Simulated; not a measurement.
# Zn4P4Ca2, PBE: a self-consistent calculation at fixed positions

Program: an electronic-structure code (development build), plane waves with its own PAW datasets. The cell is strained, with displaced atoms. It was generated, and needn't be a real material.

## Input

Lengths are in Å, energies in eV and positions fractional. Keys for the starting density, mixing and convergence are left out.

```yaml
crystal:
  lattice:
    - [5.813217, 3.424558, 0.059792]
    - [-1.967839, 3.476694, -0.061398]
    - [0.102583, -0.060795, 6.760086]
  atoms:
    - { symbol: Zn, position: [0.124093, 0.509612, 0.621954] }
    - { symbol: Zn, position: [0.64385, 0.031093, 0.65618] }
    - { symbol: Zn, position: [0.340443, 0.956061, 0.310991] }
    - { symbol: Zn, position: [0.872097, 0.48134, 0.3754] }
    - { symbol: P, position: [0.219432, 0.41061, 0.232433] }
    - { symbol: P, position: [0.68812, 0.991405, 0.318451] }
    - { symbol: P, position: [0.32701, 0.054257, 0.729672] }
    - { symbol: P, position: [0.862765, 0.495167, 0.691797] }
    - { symbol: Ca, position: [0.039226, 0.96362, 0.047499] }
    - { symbol: Ca, position: [0.495031, 0.511167, 0.044661] }
kpoints:
  mp_grid: { grid: [3, 5, 3], shift: [0.5, 0.5, 0.5] }
magnetization:
  spin_polarized: false
scf:
  occupations: { method: fermi_dirac }
  lower_state_search: "off"
hamiltonian:
  pseudopotentials: { kind: paw }
  xc: pbe
basis:
  ecutwfc: 420
```

## Result

- Free energy: -19933.1076 eV per cell, -1993.3108 eV per atom (its zero depends on the PAW datasets)
- Energy extrapolated to zero smearing: -19933.0947 eV per cell
- Valence electrons: 88
- k-points at the start of the run: 23
- Spin: not polarised

Electrons near each atom are the smooth valence density's integral over a sphere (radii in Å: Zn 1.40, P 1.39, Ca 1.40). The spheres may overlap, only waves up to 11 Å⁻¹ are summed, and the values aren't ionic charges.

| Atom | Electrons |
|---|---|
| Zn 1 | 12.01 |
| Zn 2 | 11.64 |
| Zn 3 | 11.81 |
| Zn 4 | 11.79 |
| P 5 | 5.16 |
| P 6 | 4.76 |
| P 7 | 4.63 |
| P 8 | 5.44 |
| Ca 9 | 8.63 |
| Ca 10 | 8.74 |

Long-wave Fourier components of the smooth valence density, as its integral over the cell times exp(-iG·r), in electrons:

| h k l | d, Å | Re | Im |
|---|---|---|---|
| 0 0 1 | 6.757 | -12.7 | -5.90 |
| 1 0 0 | 6.745 | 2.45 | -3.56 |
| 1 0 1 | 4.817 | -9.88 | -4.76 |
| 1 0 -1 | 4.731 | 0.04 | -6.48 |
| 0 1 0 | 3.993 | -0.38 | -0.24 |
| 0 1 -1 | 3.485 | 1.02 | 2.93 |
| 1 1 0 | 3.463 | -11.7 | -0.99 |
| 1 -1 0 | 3.410 | -17.3 | -1.71 |
| 0 1 1 | 3.392 | 6.68 | 1.27 |
| 0 0 2 | 3.378 | -7.00 | -9.90 |
| 2 0 0 | 3.373 | 0.08 | -1.36 |
| 1 1 -1 | 3.104 | 40.2 | 3.98 |
| 1 -1 1 | 3.088 | 15.2 | -6.96 |
| 1 1 1 | 3.060 | 5.07 | -6.02 |

This state isn't known to be the ground state.
